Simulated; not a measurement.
# F11LaZr2Ag, r2SCAN: a self-consistent calculation at fixed positions

Program: an electronic-structure code (development build), plane waves with its own PAW datasets. The cell is a known structure type with other elements put in, at an estimated volume. It was generated, and needn't be a real material.

## Input

Lengths are in Å, energies in eV and positions fractional. Keys for the starting density, mixing and convergence are left out.

```yaml
crystal:
  lattice:
    - [7.886242, 0.0, 0.0]
    - [-0.66362, 5.718005, 0.0]
    - [-2.166227, -1.902625, 5.135742]
  atoms:
    - { symbol: F, position: [0.3462, 0.7313, 0.6012] }
    - { symbol: F, position: [0.6538, 0.2687, 0.3988] }
    - { symbol: F, position: [0.0108, 0.3366, 0.3448] }
    - { symbol: F, position: [0.9892, 0.6634, 0.6552] }
    - { symbol: La, position: [0.0, 0.0, 0.0] }
    - { symbol: F, position: [0.5, 0.5, 0.0] }
    - { symbol: F, position: [0.3136, 0.222, 0.519] }
    - { symbol: F, position: [0.6864, 0.778, 0.481] }
    - { symbol: Zr, position: [0.2311, 0.5042, 0.7359] }
    - { symbol: Zr, position: [0.7689, 0.4958, 0.2641] }
    - { symbol: F, position: [0.1106, 0.2627, 0.8416] }
    - { symbol: F, position: [0.8894, 0.7373, 0.1584] }
    - { symbol: F, position: [0.7144, 0.204, 0.9431] }
    - { symbol: F, position: [0.2856, 0.796, 0.0569] }
    - { symbol: Ag, position: [0.5, 0.0, 0.5] }
kpoints:
  mp_grid: { grid: [3, 4, 4], shift: [0.5, 0.0, 0.0] }
magnetization:
  spin_polarized: false
scf:
  occupations: { method: cold, width: 0.2313 }
  lower_state_search: "off"
hamiltonian:
  pseudopotentials: { kind: paw }
  xc: r2scan
basis:
  ecutwfc: 500
```

## Result

- Free energy: -31185.9969 eV per cell, -2079.0665 eV per atom (its zero depends on the PAW datasets)
- Energy extrapolated to zero smearing: -31185.9622 eV per cell
- Valence electrons: 131
- k-points at the start of the run: 26
- Spin: not polarised

Electrons near each atom are the smooth valence density's integral over a sphere (radii in Å: F 0.96, La 1.40, Zr 1.40, Ag 1.40). The spheres may overlap, only waves up to 11 Å⁻¹ are summed, and the values aren't ionic charges.

| Atom | Electrons |
|---|---|
| F 1 | 6.77 |
| F 2 | 6.77 |
| F 3 | 6.83 |
| F 4 | 6.83 |
| La 5 | 8.22 |
| F 6 | 6.78 |
| F 7 | 6.78 |
| F 8 | 6.78 |
| Zr 9 | 10.46 |
| Zr 10 | 10.46 |
| F 11 | 6.83 |
| F 12 | 6.83 |
| F 13 | 6.78 |
| F 14 | 6.78 |
| Ag 15 | 18.22 |

Long-wave Fourier components of the smooth valence density, as its integral over the cell times exp(-iG·r), in electrons:

| h k l | d, Å | Re | Im |
|---|---|---|---|
| 1 0 0 | 7.112 | -5.56 | 0.00 |
| 1 0 -1 | 5.366 | -3.75 | 0.00 |
| 0 1 0 | 5.362 | -3.89 | 0.00 |
| 0 0 1 | 5.136 | -15.7 | 0.00 |
| 1 -1 0 | 4.893 | -15.4 | 0.00 |
| 0 1 -1 | 4.590 | -7.87 | 0.00 |
| 1 1 -1 | 4.186 | 55.7 | 0.00 |
| 1 1 0 | 3.854 | -10.1 | 0.00 |
| 2 0 -1 | 3.751 | -11.6 | 0.00 |
| 1 -1 1 | 3.594 | 1.24 | 0.00 |
| 2 0 0 | 3.556 | 2.52 | 0.00 |
| 1 0 1 | 3.522 | 41.2 | 0.00 |
| 1 -1 -1 | 3.493 | 35.0 | 0.00 |
| 2 -1 0 | 3.365 | 35.5 | 0.00 |

This state isn't known to be the ground state.
